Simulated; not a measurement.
# CNH5, r2SCAN: a self-consistent calculation at fixed positions

Program: an electronic-structure code (development build), plane waves with its own PAW datasets. The system is an isolated atom, molecule or cluster in a periodic box.

## Input

Lengths are in Å, energies in eV and positions fractional. Keys for the starting density, mixing and convergence are left out.

```yaml
crystal:
  lattice:
    - [12.042293, 0.0, 0.0]
    - [0.0, 12.076903, 0.0]
    - [0.0, 0.0, 11.511667]
  atoms:
    - { symbol: C, position: [0.515250082, 0.46105133, 0.511126292] }
    - { symbol: "N", position: [0.476373886, 0.575103757, 0.498154772] }
    - { symbol: H, position: [0.486519355, 0.404898765, 0.424779747] }
    - { symbol: H, position: [0.462286694, 0.414499932, 0.574893267] }
    - { symbol: H, position: [0.593937543, 0.452552424, 0.531698349] }
    - { symbol: H, position: [0.406062457, 0.573827295, 0.444325339] }
    - { symbol: H, position: [0.440589431, 0.595101235, 0.575220253] }
kpoints:
  mp_grid: { grid: [1, 1, 1], shift: [0.0, 0.0, 0.0] }
magnetization:
  spin_polarized: false
scf:
  occupations: { method: fixed }
  lower_state_search: "off"
hamiltonian:
  pseudopotentials: { kind: paw }
  xc: r2scan
basis:
  ecutwfc: 500
```

## Result

- Free energy: -716.4974 eV per cell, -102.3568 eV per atom (its zero depends on the PAW datasets)
- Valence electrons: 14
- k-points at the start of the run: 1
- Spin: not polarised

Electrons near each atom are the smooth valence density's integral over a sphere (radii in Å: C 1.06, N 1.02, H 0.66). The spheres may overlap, only waves up to 11 Å⁻¹ are summed, and the values aren't ionic charges.

| Atom | Electrons |
|---|---|
| C 1 | 4.64 |
| N 2 | 5.45 |
| H 3 | 0.72 |
| H 4 | 0.86 |
| H 5 | 1.03 |
| H 6 | 0.92 |
| H 7 | 0.98 |

Long-wave Fourier components of the smooth valence density, as its integral over the cell times exp(-iG·r), in electrons:

| h k l | d, Å | Re | Im |
|---|---|---|---|
| 0 1 0 | 12.077 | -12.3 | 1.00 |
| 1 0 0 | 12.042 | -13.1 | -0.89 |
| 0 0 1 | 11.512 | -13.2 | 0.45 |
| 1 1 0 | 8.527 | 12.3 | -0.23 |
| 1 -1 0 | 8.527 | 10.8 | 1.62 |
| 0 1 1 | 8.333 | 11.7 | -1.44 |
| 0 1 -1 | 8.333 | 11.5 | -0.60 |
| 1 0 1 | 8.321 | 12.3 | 0.38 |
| 1 0 -1 | 8.321 | 12.5 | 1.22 |
| 1 1 1 | 6.852 | -11.6 | 0.73 |
| 1 1 -1 | 6.852 | -11.6 | -0.07 |
| 1 -1 1 | 6.852 | -10.0 | -1.19 |
| 1 -1 -1 | 6.852 | -10.3 | -1.96 |
| 0 2 0 | 6.038 | 7.97 | -1.48 |

This state isn't known to be the ground state.
